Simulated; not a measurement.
# SrB3Mg, a composed functional: a self-consistent calculation at fixed positions

Program: an electronic-structure code (development build), plane waves with its own PAW datasets. The cell is a known structure type with other elements put in, at an estimated volume. It was generated, and needn't be a real material.

## Input

Lengths are in Å, energies in eV and positions fractional. Keys for the starting density, mixing and convergence are left out.

```yaml
crystal:
  lattice:
    - [0.0, 3.829044, 0.0]
    - [3.829044, 0.0, 0.0]
    - [1.914522, 1.914522, -5.15588]
  atoms:
    - { symbol: Sr, position: [0.0, 0.0, 0.0] }
    - { symbol: B, position: [0.6108, 0.6108, 0.7784] }
    - { symbol: B, position: [0.3892, 0.3892, 0.2216] }
    - { symbol: B, position: [0.75, 0.25, 0.5] }
    - { symbol: Mg, position: [0.25, 0.75, 0.5] }
kpoints:
  mp_grid: { grid: [5, 5, 4], shift: [0.0, 0.0, 0.0] }
magnetization:
  spin_polarized: false
scf:
  occupations: { method: fermi_dirac, width: 0.1228 }
  lower_state_search: "off"
hamiltonian:
  pseudopotentials: { kind: paw }
  xc:
    exchange: { pbe: { weight: 1.0, kappa: 0.656, mu: 0.276 } }
    correlation: lda
basis:
  ecutwfc: 420
```

## Result

- Free energy: -6037.7669 eV per cell, -1207.5534 eV per atom (its zero depends on the PAW datasets)
- Energy extrapolated to zero smearing: -6037.7363 eV per cell
- Valence electrons: 29
- k-points at the start of the run: 33
- Spin: not polarised

Electrons near each atom are the smooth valence density's integral over a sphere (radii in Å: Sr 1.40, B 1.15, Mg 1.40). The spheres may overlap, only waves up to 11 Å⁻¹ are summed, and the values aren't ionic charges.

| Atom | Electrons |
|---|---|
| Sr 1 | 8.18 |
| B 2 | 2.49 |
| B 3 | 2.49 |
| B 4 | 2.33 |
| Mg 5 | 9.22 |

Long-wave Fourier components of the smooth valence density, as its integral over the cell times exp(-iG·r), in electrons:

| h k l | d, Å | Re | Im |
|---|---|---|---|
| 0 0 1 | 5.156 | -2.73 | 0.00 |
| 0 1 0 | 3.590 | 2.85 | 5.99 |
| 0 1 1 | 3.590 | 2.85 | -5.99 |
| 1 0 0 | 3.590 | 2.85 | -5.99 |
| 1 0 1 | 3.590 | 2.85 | 5.99 |
| 1 1 1 | 2.708 | -1.61 | 0.00 |
| 1 -1 0 | 2.708 | -1.61 | 0.00 |
| 0 0 2 | 2.578 | 9.34 | 0.00 |
| 0 1 2 | 2.558 | 4.88 | 5.54 |
| 0 1 -1 | 2.558 | 4.88 | -5.54 |
| 1 0 2 | 2.558 | 4.88 | -5.54 |
| 1 0 -1 | 2.558 | 4.88 | 5.54 |
| 1 1 0 | 2.397 | 10.9 | 0.00 |
| 1 1 2 | 2.397 | 10.9 | 0.00 |

This state isn't known to be the ground state.
